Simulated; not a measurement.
# Bi4FeS7Se, r2SCAN: a self-consistent calculation at fixed positions

Program: an electronic-structure code (development build), plane waves with its own PAW datasets. The cell is a crystal's, with a point defect. It was generated, and needn't be a real material.

## Input

Lengths are in Å, energies in eV and positions fractional. Keys for the starting density, mixing and convergence are left out.

```yaml
crystal:
  lattice:
    - [-0.10481, 4.086027, -0.064627]
    - [6.405217, -2.211558, -0.117814]
    - [3.192332, 0.108958, -12.040403]
  atoms:
    - { symbol: Bi, position: [0.1546, 0.244031, 0.079923] }
    - { symbol: Bi, position: [0.85163, 0.736048, 0.92655] }
    - { symbol: Bi, position: [0.331857, 0.655315, 0.342305] }
    - { symbol: Bi, position: [0.666841, 0.354317, 0.66784] }
    - { symbol: Fe, position: [0.0139, 0.017714, 0.499425] }
    - { symbol: S, position: [0.958042, 0.932938, 0.304521] }
    - { symbol: S, position: [0.03677, 0.05648, 0.698146] }
    - { symbol: S, position: [0.274035, 0.525357, 0.85522] }
    - { symbol: S, position: [0.696574, 0.499363, 0.15319] }
    - { symbol: S, position: [0.370093, 0.706963, 0.540833] }
    - { symbol: S, position: [0.637594, 0.275944, 0.468661] }
    - { symbol: S, position: [0.477491, 0.988872, 0.999899] }
    - { symbol: Se, position: [0.922174, 0.252843, 0.283312] }
kpoints:
  mp_grid: { grid: [5, 3, 2], shift: [0.5, 0.5, 0.0] }
magnetization:
  spin_polarized: false
scf:
  occupations: { method: fermi_dirac }
  lower_state_search: "off"
hamiltonian:
  pseudopotentials: { kind: paw }
  xc: r2scan
basis:
  ecutwfc: 500
```

## Result

- Free energy: -65948.0829 eV per cell, -5072.9295 eV per atom (its zero depends on the PAW datasets)
- Energy extrapolated to zero smearing: -65948.0400 eV per cell
- Valence electrons: 134
- k-points at the start of the run: 16
- Spin: not polarised

Electrons near each atom are the smooth valence density's integral over a sphere (radii in Å: Bi 1.40, Fe 1.40, S 1.32, Se 1.40). The spheres may overlap, only waves up to 11 Å⁻¹ are summed, and the values aren't ionic charges.

| Atom | Electrons |
|---|---|
| Bi 1 | 12.68 |
| Bi 2 | 12.63 |
| Bi 3 | 12.73 |
| Bi 4 | 12.62 |
| Fe 5 | 15.14 |
| S 6 | 5.54 |
| S 7 | 5.25 |
| S 8 | 5.25 |
| S 9 | 5.33 |
| S 10 | 5.24 |
| S 11 | 5.29 |
| S 12 | 5.22 |
| Se 13 | 15.31 |

Long-wave Fourier components of the smooth valence density, as its integral over the cell times exp(-iG·r), in electrons:

| h k l | d, Å | Re | Im |
|---|---|---|---|
| 0 0 1 | 11.957 | -10.8 | -15.1 |
| 0 1 1 | 6.174 | -16.8 | 3.84 |
| 0 1 0 | 6.094 | 1.22 | -14.2 |
| 0 0 2 | 5.978 | 7.44 | 5.77 |
| 0 1 2 | 5.029 | -9.67 | 11.4 |
| 0 1 -1 | 4.903 | -1.43 | 5.53 |
| 0 0 3 | 3.986 | 13.8 | 8.95 |
| 1 -1 0 | 3.940 | 14.8 | 9.94 |
| 0 1 3 | 3.869 | -20.9 | -5.56 |
| 1 -1 -1 | 3.808 | -17.9 | -8.82 |
| 1 0 0 | 3.802 | 22.0 | 3.82 |
| 0 1 -2 | 3.772 | 40.5 | 11.6 |
| 1 0 1 | 3.754 | -9.72 | -11.1 |
| 1 -1 1 | 3.679 | 27.3 | 0.22 |

This state isn't known to be the ground state.
